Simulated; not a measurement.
# SbPr, a composed functional: a self-consistent calculation at fixed positions

Program: an electronic-structure code (development build), plane waves with its own PAW datasets. The cell matches entry 9008703 of the Crystallography Open Database, at 1.018 times its volume per atom.

## Input

Lengths are in Å, energies in eV and positions fractional. Keys for the starting density, mixing and convergence are left out.

```yaml
crystal:
  lattice:
    - [0.0, 3.19566, 3.19566]
    - [3.19566, 0.0, 3.19566]
    - [3.19566, 3.19566, 0.0]
  atoms:
    - { symbol: Sb, position: [0.5, 0.5, 0.5] }
    - { symbol: Pr, position: [0.0, 0.0, 0.0] }
kpoints:
  mp_grid: { grid: [5, 5, 5], shift: [0.0, 0.0, 0.0] }
magnetization:
  spin_polarized: false
scf:
  occupations: { method: methfessel_paxton, width: 0.0322 }
  lower_state_search: "off"
hamiltonian:
  pseudopotentials: { kind: paw }
  xc: { exchange: { pbe: 0.23, slater: 0.77 }, correlation: lyp }
basis:
  ecutwfc: 420
```

## Result

- Free energy: -13058.6600 eV per cell, -6529.3300 eV per atom (its zero depends on the PAW datasets)
- Energy extrapolated to zero smearing: -13058.6609 eV per cell
- Valence electrons: 28
- k-points at the start of the run: 10
- Spin: not polarised

Electrons near each atom are the smooth valence density's integral over a sphere (radii in Å: Sb 1.40, Pr 1.40). The spheres may overlap, only waves up to 11 Å⁻¹ are summed, and the values aren't ionic charges.

| Atom | Electrons |
|---|---|
| Sb 1 | 13.25 |
| Pr 2 | 10.36 |

Long-wave Fourier components of the smooth valence density, as its integral over the cell times exp(-iG·r), in electrons:

| h k l | d, Å | Re | Im |
|---|---|---|---|
| 0 0 1 | 3.690 | -3.27 | 0.00 |
| 0 1 0 | 3.690 | -3.27 | 0.00 |
| 1 0 0 | 3.690 | -3.27 | 0.00 |
| 1 1 1 | 3.690 | -3.27 | 0.00 |
| 0 1 1 | 3.196 | 15.4 | 0.00 |
| 1 0 1 | 3.196 | 15.4 | 0.00 |
| 1 1 0 | 3.196 | 15.4 | 0.00 |
| 0 1 -1 | 2.260 | 10.1 | 0.00 |
| 1 0 -1 | 2.260 | 10.1 | 0.00 |
| 1 1 2 | 2.260 | 10.1 | 0.00 |
| 1 2 1 | 2.260 | 10.1 | 0.00 |
| 1 -1 0 | 2.260 | 10.1 | 0.00 |
| 2 1 1 | 2.260 | 10.1 | 0.00 |
| 0 1 2 | 1.927 | -3.34 | 0.00 |

This state isn't known to be the ground state.
